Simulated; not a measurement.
# W, r2SCAN: a self-consistent calculation at fixed positions

Program: an electronic-structure code (development build), plane waves with its own PAW datasets. The cell matches entry 9006499 of the Crystallography Open Database, at 1.043 times its volume per atom.

## Input

Lengths are in Å, energies in eV and positions fractional. Keys for the starting density, mixing and convergence are left out.

```yaml
crystal:
  lattice:
    - [-1.61977546, 1.61977546, 1.61977546]
    - [1.61977546, -1.61977546, 1.61977546]
    - [1.61977546, 1.61977546, -1.61977546]
  atoms:
    - { symbol: W, position: [0.0, 0.0, 0.0] }
kpoints:
  mp_grid: { grid: [8, 8, 8], shift: [0.0, 0.0, 0.0] }
magnetization:
  spin_polarized: false
scf:
  occupations: { method: fermi_dirac }
  lower_state_search: "off"
hamiltonian:
  pseudopotentials: { kind: paw }
  xc: r2scan
basis:
  ecutwfc: 500
```

## Result

- Free energy: -10397.2398 eV per cell, -10397.2398 eV per atom (its zero depends on the PAW datasets)
- Energy extrapolated to zero smearing: -10397.2368 eV per cell
- Valence electrons: 14
- k-points at the start of the run: 29
- Spin: not polarised

Electrons near each atom are the smooth valence density's integral over a sphere (radii in Å: W 1.40). The spheres may overlap, only waves up to 11 Å⁻¹ are summed, and the values aren't ionic charges.

| Atom | Electrons |
|---|---|
| W 1 | 12.47 |

Long-wave Fourier components of the smooth valence density, as its integral over the cell times exp(-iG·r), in electrons:

| h k l | d, Å | Re | Im |
|---|---|---|---|
| 0 0 1 | 2.291 | 4.96 | 0.00 |
| 0 1 0 | 2.291 | 4.96 | 0.00 |
| 0 1 -1 | 2.291 | 4.96 | 0.00 |
| 1 0 0 | 2.291 | 4.96 | 0.00 |
| 1 0 -1 | 2.291 | 4.96 | 0.00 |
| 1 -1 0 | 2.291 | 4.96 | 0.00 |
| 1 1 -1 | 1.620 | 2.28 | 0.00 |
| 1 -1 1 | 1.620 | 2.28 | 0.00 |
| 1 -1 -1 | 1.620 | 2.28 | 0.00 |
| 0 1 1 | 1.323 | 1.15 | 0.00 |
| 0 1 -2 | 1.323 | 1.15 | 0.00 |
| 0 2 -1 | 1.323 | 1.15 | 0.00 |
| 1 0 1 | 1.323 | 1.15 | 0.00 |
| 1 0 -2 | 1.323 | 1.15 | 0.00 |

This state isn't known to be the ground state.
